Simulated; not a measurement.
# Cd2C2O6, Hartree-Fock: a self-consistent calculation at fixed positions

Program: an electronic-structure code (development build), plane waves with its own PAW datasets. The cell is strained, with displaced atoms. It was generated, and needn't be a real material.

## Input

Lengths are in Å, energies in eV and positions fractional. Keys for the starting density, mixing and convergence are left out.

```yaml
crystal:
  lattice:
    - [2.461423, 4.194234, 0.01277]
    - [-2.483161, 4.206785, 0.014136]
    - [0.005739, -2.783188, 5.364624]
  atoms:
    - { symbol: Cd, position: [0.012335, 0.016425, 0.001174] }
    - { symbol: Cd, position: [0.508706, 0.543447, 0.51917] }
    - { symbol: C, position: [0.238814, 0.248141, 0.732663] }
    - { symbol: C, position: [0.773087, 0.738698, 0.249044] }
    - { symbol: O, position: [0.477552, 0.003898, 0.749134] }
    - { symbol: O, position: [0.247054, 0.488434, 0.770197] }
    - { symbol: O, position: [0.99792, 0.262868, 0.764864] }
    - { symbol: O, position: [0.509185, 0.011291, 0.279754] }
    - { symbol: O, position: [0.746391, 0.49001, 0.233492] }
    - { symbol: O, position: [0.997774, 0.76004, 0.263536] }
kpoints:
  mp_grid: { grid: [3, 3, 2], shift: [0, 0, 0] }
magnetization:
  spin_polarized: false
scf:
  occupations: { method: methfessel_paxton, width: 0.1195 }
hamiltonian:
  pseudopotentials: { kind: paw }
  xc: hf
basis:
  ecutwfc: 420
```

## Result

The hybrid ran on the mesh above. Its free energy and density were then corrected to a 5×4×4 mesh, by adding the change that a PBE run showed between the two meshes.

- Free energy: -20240.2510 eV per cell, -2024.0251 eV per atom (its zero depends on the PAW datasets)
- Valence electrons: 84
- k-points at the start of the run: 10
- Spin: not polarised

Electrons near each atom are the smooth valence density's integral over a sphere (radii in Å: Cd 1.40, C 1.06, O 0.95). The spheres may overlap, only waves up to 11 Å⁻¹ are summed, and the values aren't ionic charges.

| Atom | Electrons |
|---|---|
| Cd 1 | 18.52 |
| Cd 2 | 18.56 |
| C 3 | 7.37 |
| C 4 | 6.73 |
| O 5 | 6.27 |
| O 6 | 6.37 |
| O 7 | 6.23 |
| O 8 | 6.03 |
| O 9 | 6.17 |
| O 10 | 6.37 |

Long-wave Fourier components of the smooth valence density, as its integral over the cell times exp(-iG·r), in electrons:

| h k l | d, Å | Re | Im |
|---|---|---|---|
| 0 0 1 | 5.373 | 0.09 | 1.99 |
| 0 1 0 | 4.132 | 0.32 | 1.31 |
| 1 0 0 | 4.114 | 0.46 | -0.67 |
| 1 1 -1 | 4.058 | -0.43 | 1.18 |
| 0 1 -1 | 3.768 | 13.2 | -3.99 |
| 1 0 -1 | 3.756 | 15.5 | -0.06 |
| 1 1 0 | 3.735 | 14.3 | -7.56 |
| 0 1 1 | 2.937 | 36.0 | -7.61 |
| 1 0 1 | 2.929 | 40.7 | -3.42 |
| 1 1 -2 | 2.899 | 40.7 | -1.89 |
| 0 0 2 | 2.687 | -3.68 | -0.35 |
| 0 1 -2 | 2.569 | 0.34 | -1.04 |
| 1 0 -2 | 2.566 | -1.82 | -2.82 |
| 1 1 1 | 2.566 | 3.11 | 0.97 |

This state isn't known to be the ground state.
